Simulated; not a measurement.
# In2CdTl4, a composed functional: a self-consistent calculation at fixed positions

Program: an electronic-structure code (development build), plane waves with its own PAW datasets. The cell is a known structure type with other elements put in, then strained and with its atoms displaced. It was generated, and needn't be a real material.

## Input

Lengths are in Å, energies in eV and positions fractional. Keys for the starting density, mixing and convergence are left out.

```yaml
crystal:
  lattice:
    - [-4.8e-05, 6.161641, -0.039622]
    - [6.157477, -4.8e-05, -0.015087]
    - [3.093796, 3.120405, -6.155927]
  atoms:
    - { symbol: In, position: [0.491324, 0.466852, 0.028156] }
    - { symbol: In, position: [0.762002, 0.25971, 0.484856] }
    - { symbol: Cd, position: [0.986387, 0.988533, 0.004176] }
    - { symbol: Tl, position: [0.355157, 0.375739, 0.768047] }
    - { symbol: Tl, position: [0.619866, 0.12515, 0.232396] }
    - { symbol: Tl, position: [0.877351, 0.87881, 0.755418] }
    - { symbol: Tl, position: [0.128386, 0.625875, 0.246747] }
kpoints:
  mp_grid: { grid: [4, 4, 3], shift: [0.5, 0.5, 0.0] }
magnetization:
  spin_polarized: false
scf:
  occupations: { method: fermi_dirac, width: 0.0997 }
  lower_state_search: "off"
hamiltonian:
  pseudopotentials: { kind: paw }
  xc: { exchange: rpbe, correlation: lyp }
basis:
  ecutwfc: 420
```

## Result

- Free energy: -65235.7314 eV per cell, -9319.3902 eV per atom (its zero depends on the PAW datasets)
- Energy extrapolated to zero smearing: -65235.6561 eV per cell
- Valence electrons: 98
- k-points at the start of the run: 24
- Spin: not polarised

Electrons near each atom are the smooth valence density's integral over a sphere (radii in Å: In 1.40, Cd 1.40, Tl 1.40). The spheres may overlap, only waves up to 11 Å⁻¹ are summed, and the values aren't ionic charges.

| Atom | Electrons |
|---|---|
| In 1 | 11.80 |
| In 2 | 11.62 |
| Cd 3 | 19.02 |
| Tl 4 | 11.39 |
| Tl 5 | 11.53 |
| Tl 6 | 11.41 |
| Tl 7 | 11.47 |

Long-wave Fourier components of the smooth valence density, as its integral over the cell times exp(-iG·r), in electrons:

| h k l | d, Å | Re | Im |
|---|---|---|---|
| 0 0 1 | 6.128 | 20.8 | -3.51 |
| 1 0 1 | 5.534 | 6.30 | -7.02 |
| 0 1 1 | 5.513 | 6.60 | 10.2 |
| 0 1 0 | 5.491 | 6.43 | -11.8 |
| 1 0 0 | 5.477 | 8.16 | 10.3 |
| 1 -1 0 | 4.355 | 16.1 | 0.00 |
| 1 1 1 | 4.355 | 16.1 | 5.25 |
| 1 1 2 | 3.571 | 32.5 | -30.9 |
| 1 -1 1 | 3.560 | 30.5 | 30.0 |
| 1 -1 -1 | 3.541 | 33.3 | -32.2 |
| 1 1 0 | 3.529 | 30.7 | 35.5 |
| 1 0 2 | 3.425 | 6.77 | 12.7 |
| 0 1 2 | 3.412 | 7.05 | -8.91 |
| 0 1 -1 | 3.397 | 7.92 | 5.52 |

This state isn't known to be the ground state.
